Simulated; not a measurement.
# Sm3NIn, r2SCAN: a self-consistent calculation at fixed positions

Program: an electronic-structure code (development build), plane waves with its own PAW datasets. The cell is strained, with displaced atoms. It was generated, and needn't be a real material.

## Input

Lengths are in Å, energies in eV and positions fractional. Keys for the starting density, mixing and convergence are left out.

```yaml
crystal:
  lattice:
    - [4.787454, 0.013369, -0.024429]
    - [0.013369, 4.780901, 0.063272]
    - [-0.024429, 0.063272, 4.868937]
  atoms:
    - { symbol: Sm, position: [0.49647, 0.523913, 0.038707] }
    - { symbol: Sm, position: [0.014873, 0.471414, 0.473721] }
    - { symbol: Sm, position: [0.534665, 0.035544, 0.50035] }
    - { symbol: "N", position: [0.516812, 0.490222, 0.518582] }
    - { symbol: In, position: [0.034578, 0.018708, 0.997963] }
kpoints:
  mp_grid: { grid: [4, 4, 4], shift: [0.0, 0.0, 0.0] }
magnetization:
  spin_polarized: false
scf:
  occupations: { method: gaussian, width: 0.0631 }
  lower_state_search: standard
hamiltonian:
  pseudopotentials: { kind: paw }
  xc: r2scan
basis:
  ecutwfc: 500
```

## Result

- Free energy: -30760.0706 eV per cell, -6152.0141 eV per atom (its zero depends on the PAW datasets)
- Energy extrapolated to zero smearing: -30760.0548 eV per cell
- Valence electrons: 66
- k-points at the start of the run: 36
- Spin: not polarised

Electrons near each atom are the smooth valence density's integral over a sphere (radii in Å: Sm 1.40, N 1.02, In 1.40). The spheres may overlap, only waves up to 11 Å⁻¹ are summed, and the values aren't ionic charges.

| Atom | Electrons |
|---|---|
| Sm 1 | 13.84 |
| Sm 2 | 13.87 |
| Sm 3 | 13.92 |
| N 4 | 4.96 |
| In 5 | 11.62 |

Long-wave Fourier components of the smooth valence density, as the integral over the cell of the density times exp(-iG·r), in electrons:

| h k l | d, Å | Re | Im |
|---|---|---|---|
| 0 0 1 | 4.867 | -6.39 | -4.30 |
| 1 0 0 | 4.787 | -6.15 | -0.56 |
| 0 1 0 | 4.780 | -6.20 | -4.58 |
| 0 1 1 | 3.456 | 2.96 | 8.20 |
| 1 0 -1 | 3.431 | 2.84 | -4.07 |
| 1 0 1 | 3.396 | 2.36 | -3.20 |
| 1 1 0 | 3.392 | 3.01 | -0.84 |
| 1 -1 0 | 3.373 | 2.70 | 2.65 |
| 0 1 -1 | 3.366 | 2.77 | 0.97 |
| 1 -1 -1 | 2.806 | 26.5 | -0.69 |
| 1 1 1 | 2.798 | 26.0 | -6.15 |
| 1 1 -1 | 2.768 | 26.4 | -5.73 |
| 1 -1 1 | 2.739 | 27.3 | -1.06 |
| 0 0 2 | 2.434 | 28.3 | -1.48 |

This state isn't known to be the ground state. Spin polarisation was switched off, and a magnetic state may lie much lower.
